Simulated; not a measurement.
# Te4O10, a composed functional: a self-consistent calculation at fixed positions

Program: an electronic-structure code (development build), plane waves with its own PAW datasets. The cell matches entry 2107044 of the Crystallography Open Database, at 1.038 times its volume per atom.

## Input

Lengths are in Å, energies in eV and positions fractional. Keys for the starting density, mixing and convergence are left out.

```yaml
crystal:
  lattice:
    - [5.4356465, 0.0, 0.0]
    - [0.0, 4.75517809, 0.0]
    - [-2.06040165, 0.0, 7.78728256]
  atoms:
    - { symbol: Te, position: [0.25722, 0.0, 0.01238] }
    - { symbol: Te, position: [0.74278, 0.5, 0.98762] }
    - { symbol: O, position: [0.1635, 0.2039, 0.7948] }
    - { symbol: O, position: [0.8365, 0.7039, 0.2052] }
    - { symbol: O, position: [0.0377, 0.2705, 0.0988] }
    - { symbol: O, position: [0.9623, 0.7705, 0.9012] }
    - { symbol: O, position: [0.6607, 0.3273, 0.7717] }
    - { symbol: O, position: [0.3393, 0.8273, 0.2283] }
    - { symbol: Te, position: [0.14156, 0.61299, 0.38171] }
    - { symbol: Te, position: [0.85844, 0.11299, 0.61829] }
    - { symbol: O, position: [0.5355, 0.2659, 0.0935] }
    - { symbol: O, position: [0.4645, 0.7659, 0.9065] }
    - { symbol: O, position: [0.8713, 0.4679, 0.5082] }
    - { symbol: O, position: [0.1287, 0.9679, 0.4918] }
kpoints:
  mp_grid: { grid: [4, 4, 3], shift: [0.0, 0.5, 0.0] }
magnetization:
  spin_polarized: false
scf:
  occupations: { method: fermi_dirac }
  lower_state_search: "off"
hamiltonian:
  pseudopotentials: { kind: paw }
  xc: { exchange: { rpbe: 0.13, rpw86: 0.87 }, correlation: pbe }
basis:
  ecutwfc: 420
```

## Result

- Free energy: -33816.9141 eV per cell, -2415.4939 eV per atom (its zero depends on the PAW datasets)
- Energy extrapolated to zero smearing: -33816.9141 eV per cell
- Valence electrons: 124
- k-points at the start of the run: 14
- Spin: not polarised

Electrons near each atom are the smooth valence density's integral over a sphere (radii in Å: Te 1.40, O 0.95). The spheres may overlap, only waves up to 11 Å⁻¹ are summed, and the values aren't ionic charges.

| Atom | Electrons |
|---|---|
| Te 1 | 15.09 |
| Te 2 | 15.09 |
| O 3 | 5.77 |
| O 4 | 5.77 |
| O 5 | 5.77 |
| O 6 | 5.77 |
| O 7 | 5.76 |
| O 8 | 5.76 |
| Te 9 | 14.34 |
| Te 10 | 14.34 |
| O 11 | 5.79 |
| O 12 | 5.79 |
| O 13 | 5.72 |
| O 14 | 5.72 |

Long-wave Fourier components of the smooth valence density, as its integral over the cell times exp(-iG·r), in electrons:

| h k l | d, Å | Re | Im |
|---|---|---|---|
| 0 0 1 | 7.787 | 19.6 | 0.00 |
| 1 0 0 | 5.255 | 22.2 | 0.00 |
| 1 0 -1 | 4.987 | -3.90 | 0.00 |
| 0 1 1 | 4.058 | 16.9 | 8.67 |
| 0 1 -1 | 4.058 | -16.9 | -8.67 |
| 1 0 1 | 3.916 | -31.6 | 0.00 |
| 0 0 2 | 3.894 | 22.1 | 0.00 |
| 1 0 -2 | 3.600 | -8.63 | 0.00 |
| 1 1 0 | 3.526 | 11.0 | -21.2 |
| 1 -1 0 | 3.526 | -11.0 | -21.2 |
| 1 1 -1 | 3.442 | -15.7 | -33.2 |
| 1 -1 -1 | 3.442 | 15.7 | -33.2 |
| 1 1 1 | 3.023 | -4.30 | -11.6 |
| 1 -1 1 | 3.023 | 4.30 | -11.6 |

This state isn't known to be the ground state.
